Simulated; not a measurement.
# Al2HgSe4, r2SCAN: a self-consistent calculation at fixed positions

Program: an electronic-structure code (development build), plane waves with its own PAW datasets. The cell is a known structure type with other elements put in, at an estimated volume, with no exact symmetry. It was generated, and needn't be a real material.

## Input

Lengths are in Å, energies in eV and positions fractional. Keys for the starting density, mixing and convergence are left out.

```yaml
crystal:
  lattice:
    - [0.05345242, 5.58885384, 0.11582287]
    - [5.60036582, 0.05345242, -0.00959515]
    - [2.83593569, 2.71218856, -5.25419668]
  atoms:
    - { symbol: Al, position: [0.754347, 0.253798, 0.493099] }
    - { symbol: Hg, position: [0.002067, 0.000103, 0.004646] }
    - { symbol: Se, position: [0.40335, 0.413529, 0.72367] }
    - { symbol: Se, position: [0.582326, 0.124274, 0.277957] }
    - { symbol: Se, position: [0.86762, 0.866856, 0.721551] }
    - { symbol: Se, position: [0.133703, 0.605061, 0.276205] }
    - { symbol: Al, position: [0.506431, 0.494357, 0.990021] }
kpoints:
  mp_grid: { grid: [4, 4, 4], shift: [0.0, 0.0, 0.0] }
magnetization:
  spin_polarized: false
scf:
  occupations: { method: methfessel_paxton, width: 0.0115 }
  lower_state_search: "off"
hamiltonian:
  pseudopotentials: { kind: paw }
  xc: r2scan
basis:
  ecutwfc: 500
```

## Result

- Free energy: -36826.4657 eV per cell, -5260.9237 eV per atom (its zero depends on the PAW datasets)
- Energy extrapolated to zero smearing: -36826.4657 eV per cell
- Valence electrons: 90
- k-points at the start of the run: 36
- Spin: not polarised

Electrons near each atom are the smooth valence density's integral over a sphere (radii in Å: Al 1.40, Hg 1.40, Se 1.40). The spheres may overlap, only waves up to 11 Å⁻¹ are summed, and the values aren't ionic charges.

| Atom | Electrons |
|---|---|
| Al 1 | 2.40 |
| Hg 2 | 18.70 |
| Se 3 | 15.27 |
| Se 4 | 15.28 |
| Se 5 | 15.27 |
| Se 6 | 15.23 |
| Al 7 | 2.45 |

Long-wave Fourier components of the smooth valence density, as its integral over the cell times exp(-iG·r), in electrons:

| h k l | d, Å | Re | Im |
|---|---|---|---|
| 0 0 1 | 5.304 | 7.35 | -0.45 |
| 1 0 0 | 5.028 | 10.3 | 0.25 |
| 0 1 1 | 4.960 | 11.1 | -0.93 |
| 0 1 0 | 4.944 | 11.3 | 0.29 |
| 1 0 1 | 4.859 | 10.1 | -1.53 |
| 1 1 1 | 3.993 | 15.7 | -0.79 |
| 1 -1 0 | 3.917 | 15.4 | -0.55 |
| 1 1 0 | 3.232 | 14.1 | 44.2 |
| 1 -1 -1 | 3.200 | 15.8 | -44.1 |
| 1 1 2 | 3.150 | 14.2 | -44.4 |
| 1 -1 1 | 3.104 | 12.2 | 43.0 |
| 1 0 -1 | 3.045 | 17.3 | -0.68 |
| 0 1 2 | 2.995 | 16.4 | -2.16 |
| 0 1 -1 | 2.984 | 15.7 | 1.54 |

This state isn't known to be the ground state.
